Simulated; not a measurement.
# CeP, PBE: a self-consistent calculation at fixed positions

Program: an electronic-structure code (development build), plane waves with its own PAW datasets. The cell matches entry 9008613 of the Crystallography Open Database, at 0.990 times its volume per atom.

## Input

Lengths are in Å, energies in eV and positions fractional. Keys for the starting density, mixing and convergence are left out.

```yaml
crystal:
  lattice:
    - [0.0, 2.938888, 2.938888]
    - [2.938888, 0.0, 2.938888]
    - [2.938888, 2.938888, 0.0]
  atoms:
    - { symbol: Ce, position: [0.0, 0.0, 0.0] }
    - { symbol: P, position: [0.5, 0.5, 0.5] }
kpoints:
  mp_grid: { grid: [5, 5, 5], shift: [0.0, 0.0, 0.0] }
magnetization:
  spin_polarized: false
scf:
  occupations: { method: fermi_dirac }
  lower_state_search: "off"
hamiltonian:
  pseudopotentials: { kind: paw }
  xc: pbe
basis:
  ecutwfc: 420
```

## Result

- Free energy: -7334.3653 eV per cell, -3667.1826 eV per atom (its zero depends on the PAW datasets)
- Energy extrapolated to zero smearing: -7334.2682 eV per cell
- Valence electrons: 17
- k-points at the start of the run: 10
- Spin: not polarised

Electrons near each atom are the smooth valence density's integral over a sphere (radii in Å: Ce 1.40, P 1.39). The spheres may overlap, only waves up to 11 Å⁻¹ are summed, and the values aren't ionic charges.

| Atom | Electrons |
|---|---|
| Ce 1 | 9.29 |
| P 2 | 4.56 |

Long-wave Fourier components of the smooth valence density, as its integral over the cell times exp(-iG·r), in electrons:

| h k l | d, Å | Re | Im |
|---|---|---|---|
| 0 0 1 | 3.393 | 3.15 | 0.00 |
| 0 1 0 | 3.393 | 3.15 | 0.00 |
| 1 0 0 | 3.393 | 3.15 | 0.00 |
| 1 1 1 | 3.393 | 3.15 | 0.00 |
| 0 1 1 | 2.939 | 6.10 | 0.00 |
| 1 0 1 | 2.939 | 6.10 | 0.00 |
| 1 1 0 | 2.939 | 6.10 | 0.00 |
| 0 1 -1 | 2.078 | 2.18 | 0.00 |
| 1 0 -1 | 2.078 | 2.18 | 0.00 |
| 1 1 2 | 2.078 | 2.18 | 0.00 |
| 1 2 1 | 2.078 | 2.18 | 0.00 |
| 1 -1 0 | 2.078 | 2.18 | 0.00 |
| 2 1 1 | 2.078 | 2.18 | 0.00 |
| 0 1 2 | 1.772 | 0.77 | 0.00 |

This state isn't known to be the ground state.
